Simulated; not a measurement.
# Tb2O4, PBE: a self-consistent calculation at fixed positions

Program: an electronic-structure code (development build), plane waves with its own PAW datasets. The cell is a known structure type with other elements put in, at an estimated volume. It was generated, and needn't be a real material.

## Input

Lengths are in Å, energies in eV and positions fractional. Keys for the starting density, mixing and convergence are left out.

```yaml
crystal:
  lattice:
    - [2.59735147, 2.59735147, 0.0]
    - [-2.59735147, 2.59735147, 0.0]
    - [0.0, 0.0, 5.19470294]
  atoms:
    - { symbol: Tb, position: [0.0, 0.0, 0.0], spin: 7.0 }
    - { symbol: Tb, position: [0.5, 0.5, 0.5], spin: -7.0 }
    - { symbol: O, position: [0.5, 0.0, 0.25] }
    - { symbol: O, position: [0.0, 0.5, 0.75] }
    - { symbol: O, position: [0.5, 0.0, 0.75] }
    - { symbol: O, position: [0.0, 0.5, 0.25] }
kpoints:
  mp_grid: { grid: [5, 5, 4], shift: [0.5, 0.5, 0.5] }
magnetization:
  spin_polarized: true
scf:
  occupations: { method: fermi_dirac, width: 0.0531 }
hamiltonian:
  pseudopotentials: { kind: paw }
  xc: pbe
basis:
  ecutwfc: 420
```

## Result

- Free energy: -22165.3530 eV per cell, -3694.2255 eV per atom (its zero depends on the PAW datasets)
- Energy extrapolated to zero smearing: -22165.3490 eV per cell
- Valence electrons: 62
- k-points at the start of the run: 12
- Spin: collinear
- Total spin moment of the cell: about 0.0 μB

Electrons near each atom are the smooth valence density's integral over a sphere (radii in Å: Tb 1.40, O 0.95). The spheres may overlap, only waves up to 11 Å⁻¹ are summed, and the values aren't ionic charges. The spin moments are the program's own, from other spheres that don't overlap.

| Atom | Electrons | Spin moment, μB |
|---|---|---|
| Tb 1 | 17.00 | 6.23 |
| Tb 2 | 17.00 | -6.23 |
| O 3 | 5.73 | 0.00 |
| O 4 | 5.73 | 0.00 |
| O 5 | 5.73 | 0.00 |
| O 6 | 5.73 | 0.00 |

Long-wave Fourier components of the smooth valence density, as its integral over the cell times exp(-iG·r), in electrons:

| h k l | d, Å | Re | Im |
|---|---|---|---|
| 0 1 1 | 2.999 | 22.9 | 0.00 |
| 0 1 -1 | 2.999 | 22.9 | 0.00 |
| 1 0 1 | 2.999 | 22.9 | 0.00 |
| 1 0 -1 | 2.999 | 22.9 | 0.00 |
| 0 0 2 | 2.597 | 3.86 | 0.00 |
| 1 1 0 | 2.597 | 3.87 | 0.00 |
| 1 -1 0 | 2.597 | 3.87 | 0.00 |
| 0 2 0 | 1.837 | 23.9 | 0.00 |
| 1 1 2 | 1.837 | 23.9 | 0.00 |
| 1 1 -2 | 1.837 | 23.9 | 0.00 |
| 1 -1 2 | 1.837 | 23.9 | 0.00 |
| 1 -1 -2 | 1.837 | 23.9 | 0.00 |
| 2 0 0 | 1.837 | 23.9 | 0.00 |
| 1 -2 1 | 1.566 | 9.87 | 0.00 |

This state isn't known to be the ground state. An open f shell has many self-consistent states, and a run often ends in a higher one.
